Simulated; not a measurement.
# Nd4Zn2Os4, PBE: a self-consistent calculation at fixed positions

Program: an electronic-structure code (development build), plane waves with its own PAW datasets. The cell is a known structure type with other elements put in, at an estimated volume. It was generated, and needn't be a real material.

## Input

Lengths are in Å, energies in eV and positions fractional. Keys for the starting density, mixing and convergence are left out.

```yaml
crystal:
  lattice:
    - [4.049696, 0.0, 0.0]
    - [2.024848, -7.71853, 0.0]
    - [0.0, 0.0, -7.077105]
  atoms:
    - { symbol: Nd, position: [0.70535, 0.5893, 0.53265] }
    - { symbol: Nd, position: [0.29465, 0.4107, 0.03265] }
    - { symbol: Nd, position: [0.53542, 0.92916, 0.20223] }
    - { symbol: Nd, position: [0.46458, 0.07084, 0.70223] }
    - { symbol: Zn, position: [0.90593, 0.18814, 0.35003] }
    - { symbol: Zn, position: [0.09407, 0.81186, 0.85003] }
    - { symbol: Os, position: [0.93936, 0.12128, 0.9999] }
    - { symbol: Os, position: [0.06064, 0.87872, 0.4999] }
    - { symbol: Os, position: [0.66727, 0.66546, 0.9285] }
    - { symbol: Os, position: [0.33273, 0.33454, 0.4285] }
kpoints:
  mp_grid: { grid: [5, 3, 3], shift: [0.5, 0.0, 0.0] }
magnetization:
  spin_polarized: false
scf:
  occupations: { method: gaussian, width: 0.0547 }
  lower_state_search: "off"
hamiltonian:
  pseudopotentials: { kind: paw }
  xc: pbe
basis:
  ecutwfc: 420
```

## Result

- Free energy: -81491.1317 eV per cell, -8149.1132 eV per atom (its zero depends on the PAW datasets)
- Energy extrapolated to zero smearing: -81491.0599 eV per cell
- Valence electrons: 144
- k-points at the start of the run: 16
- Spin: not polarised

Electrons near each atom are the smooth valence density's integral over a sphere (radii in Å: Nd 1.40, Zn 1.40, Os 1.40). The spheres may overlap, only waves up to 11 Å⁻¹ are summed, and the values aren't ionic charges.

| Atom | Electrons |
|---|---|
| Nd 1 | 11.62 |
| Nd 2 | 11.62 |
| Nd 3 | 11.73 |
| Nd 4 | 11.73 |
| Zn 5 | 11.87 |
| Zn 6 | 11.87 |
| Os 7 | 14.88 |
| Os 8 | 14.88 |
| Os 9 | 14.94 |
| Os 10 | 14.94 |

Long-wave Fourier components of the smooth valence density, as its integral over the cell times exp(-iG·r), in electrons:

| h k l | d, Å | Re | Im |
|---|---|---|---|
| 0 1 0 | 7.718 | 16.3 | 0.00 |
| 0 1 1 | 5.216 | -19.2 | 5.43 |
| 0 1 -1 | 5.216 | 19.2 | 5.43 |
| 1 0 0 | 3.917 | 4.10 | 0.00 |
| 1 1 0 | 3.917 | 4.10 | 0.00 |
| 0 2 0 | 3.859 | -5.31 | 0.00 |
| 0 0 2 | 3.539 | 30.2 | 18.8 |
| 1 0 1 | 3.427 | 0.51 | 4.61 |
| 1 0 -1 | 3.427 | -0.51 | 4.61 |
| 1 1 1 | 3.427 | -0.51 | -4.61 |
| 1 1 -1 | 3.427 | 0.51 | -4.61 |
| 0 2 1 | 3.388 | 11.6 | -12.4 |
| 0 2 -1 | 3.388 | -11.6 | -12.4 |
| 0 1 2 | 3.217 | -15.7 | -3.84 |

This state isn't known to be the ground state.
